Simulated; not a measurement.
# N2Sr2F4O4, r2SCAN: a self-consistent calculation at fixed positions

Program: an electronic-structure code (development build), plane waves with its own PAW datasets. The cell is a known structure type with other elements put in, at an estimated volume. It was generated, and needn't be a real material.

## Input

Lengths are in Å, energies in eV and positions fractional. Keys for the starting density, mixing and convergence are left out.

```yaml
crystal:
  lattice:
    - [6.46131, 0.0, 0.0]
    - [0.0, 3.67754, 0.0]
    - [-2.541094, 0.0, 6.843764]
  atoms:
    - { symbol: "N", position: [0.36125, 0.25, 0.28387] }
    - { symbol: "N", position: [0.63875, 0.75, 0.71613] }
    - { symbol: Sr, position: [0.135, 0.25, 0.70839] }
    - { symbol: Sr, position: [0.865, 0.75, 0.29161] }
    - { symbol: F, position: [0.1213, 0.25, 0.3815] }
    - { symbol: F, position: [0.8787, 0.75, 0.6185] }
    - { symbol: F, position: [0.6398, 0.25, 0.2589] }
    - { symbol: F, position: [0.3602, 0.75, 0.7411] }
    - { symbol: O, position: [0.5938, 0.25, 0.643] }
    - { symbol: O, position: [0.4062, 0.75, 0.357] }
    - { symbol: O, position: [0.2142, 0.25, 0.0565] }
    - { symbol: O, position: [0.7858, 0.75, 0.9435] }
kpoints:
  mp_grid: { grid: [3, 5, 3], shift: [0.5, 0.5, 0.5] }
magnetization:
  spin_polarized: false
scf:
  occupations: { method: fermi_dirac }
  lower_state_search: "off"
hamiltonian:
  pseudopotentials: { kind: paw }
  xc: r2scan
basis:
  ecutwfc: 500
```

## Result

- Free energy: -13380.5524 eV per cell, -1115.0460 eV per atom (its zero depends on the PAW datasets)
- Energy extrapolated to zero smearing: -13380.4438 eV per cell
- Valence electrons: 82
- k-points at the start of the run: 15
- Spin: not polarised

Electrons near each atom are the smooth valence density's integral over a sphere (radii in Å: N 1.02, Sr 1.40, F 0.96, O 0.95). The spheres may overlap, only waves up to 11 Å⁻¹ are summed, and the values aren't ionic charges.

| Atom | Electrons |
|---|---|
| N 1 | 4.25 |
| N 2 | 4.25 |
| Sr 3 | 8.16 |
| Sr 4 | 8.16 |
| F 5 | 6.75 |
| F 6 | 6.75 |
| F 7 | 6.72 |
| F 8 | 6.72 |
| O 9 | 5.27 |
| O 10 | 5.27 |
| O 11 | 5.46 |
| O 12 | 5.46 |

Long-wave Fourier components of the smooth valence density, as its integral over the cell times exp(-iG·r), in electrons:

| h k l | d, Å | Re | Im |
|---|---|---|---|
| 0 0 1 | 6.844 | -13.1 | 0.00 |
| 1 0 0 | 6.057 | -0.92 | 0.00 |
| 1 0 1 | 3.910 | -0.53 | 0.00 |
| 1 0 -2 | 3.556 | 5.07 | 0.00 |
| 0 0 2 | 3.422 | -20.6 | 0.00 |
| 0 1 1 | 3.240 | -11.5 | 0.00 |
| 0 1 -1 | 3.240 | 11.5 | 0.00 |
| 2 0 -1 | 3.214 | -11.5 | 0.00 |
| 1 1 0 | 3.143 | -14.9 | 0.00 |
| 1 -1 0 | 3.143 | 14.9 | 0.00 |
| 1 1 -1 | 3.075 | -8.21 | 0.00 |
| 1 -1 -1 | 3.075 | 8.21 | 0.00 |
| 2 0 0 | 3.029 | -8.37 | 0.00 |
| 2 0 -2 | 2.803 | 1.99 | 0.00 |

This state isn't known to be the ground state.
